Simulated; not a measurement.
# Mg4Ge2Cl8, a composed functional: a self-consistent calculation at fixed positions

Program: an electronic-structure code (development build), plane waves with its own PAW datasets. The cell is a slab in vacuum. It was generated, and needn't be a real material.

## Input

Lengths are in Å, energies in eV and positions fractional. Keys for the starting density, mixing and convergence are left out.

```yaml
crystal:
  lattice:
    - [7.388832, 0.0, 0.0]
    - [-0.068648, 7.550346, 0.0]
    - [0.0, 0.0, 20.86485785]
  atoms:
    - { symbol: Mg, position: [0.939662, 0.064892, 0.40738356] }
    - { symbol: Mg, position: [0.672667, 0.313453, 0.53073138] }
    - { symbol: Mg, position: [0.93478, 0.56241, 0.40813062] }
    - { symbol: Mg, position: [0.179611, 0.325516, 0.5320604] }
    - { symbol: Ge, position: [0.425387, 0.818645, 0.47169335] }
    - { symbol: Ge, position: [0.915509, 0.818581, 0.59261644] }
    - { symbol: Cl, position: [0.420672, 0.569333, 0.52951492] }
    - { symbol: Cl, position: [0.683429, 0.310694, 0.40891999] }
    - { symbol: Cl, position: [0.429572, 0.059205, 0.53037319] }
    - { symbol: Cl, position: [0.175397, 0.308384, 0.40835713] }
    - { symbol: Cl, position: [0.190964, 0.813592, 0.41113936] }
    - { symbol: Cl, position: [0.921939, 0.074557, 0.53002456] }
    - { symbol: Cl, position: [0.689797, 0.812026, 0.41090671] }
    - { symbol: Cl, position: [0.932071, 0.566683, 0.53245816] }
kpoints:
  mp_grid: { grid: [3, 3, 1], shift: [0.0, 0.0, 0.0] }
magnetization:
  spin_polarized: false
scf:
  occupations: { method: fermi_dirac, width: 0.0913 }
  lower_state_search: "off"
hamiltonian:
  pseudopotentials: { kind: paw }
  xc: { exchange: { rpw86: 0.17, pbe: 0.83 }, correlation: pbe }
efield:
  axis: 3
  dipole_correction: true
basis:
  ecutwfc: 420
```

## Result

- Free energy: -24967.8566 eV per cell, -1783.4183 eV per atom (its zero depends on the PAW datasets)
- Energy extrapolated to zero smearing: -24967.7260 eV per cell
- Valence electrons: 124
- k-points at the start of the run: 5
- Spin: not polarised

Electrons near each atom are the smooth valence density's integral over a sphere (radii in Å: Mg 1.40, Ge 1.40, Cl 1.28). The spheres may overlap, only waves up to 11 Å⁻¹ are summed, and the values aren't ionic charges.

| Atom | Electrons |
|---|---|
| Mg 1 | 8.81 |
| Mg 2 | 8.85 |
| Mg 3 | 8.79 |
| Mg 4 | 8.85 |
| Ge 5 | 13.36 |
| Ge 6 | 12.79 |
| Cl 7 | 6.30 |
| Cl 8 | 6.22 |
| Cl 9 | 6.30 |
| Cl 10 | 6.23 |
| Cl 11 | 6.34 |
| Cl 12 | 6.30 |
| Cl 13 | 6.27 |
| Cl 14 | 6.31 |

Long-wave Fourier components of the smooth valence density, as its integral over the cell times exp(-iG·r), in electrons:

| h k l | d, Å | Re | Im |
|---|---|---|---|
| 0 0 1 | 20.865 | -111 | -11.3 |
| 0 0 2 | 10.432 | 78.7 | 16.4 |
| 0 1 0 | 7.550 | 3.36 | 6.97 |
| 1 0 0 | 7.388 | 16.2 | 7.52 |
| 0 1 1 | 7.100 | -4.07 | -4.73 |
| 0 1 -1 | 7.100 | -0.90 | -5.64 |
| 1 0 1 | 6.965 | -12.3 | -6.47 |
| 1 0 -1 | 6.965 | -11.1 | -4.24 |
| 0 0 3 | 6.955 | -38.1 | -12.5 |
| 0 1 2 | 6.117 | 1.24 | 0.58 |
| 0 1 -2 | 6.117 | -0.76 | 0.61 |
| 1 0 2 | 6.029 | 1.29 | 1.04 |
| 1 0 -2 | 6.029 | -1.16 | -1.47 |
| 1 -1 0 | 5.305 | -0.67 | 1.52 |

This state isn't known to be the ground state.
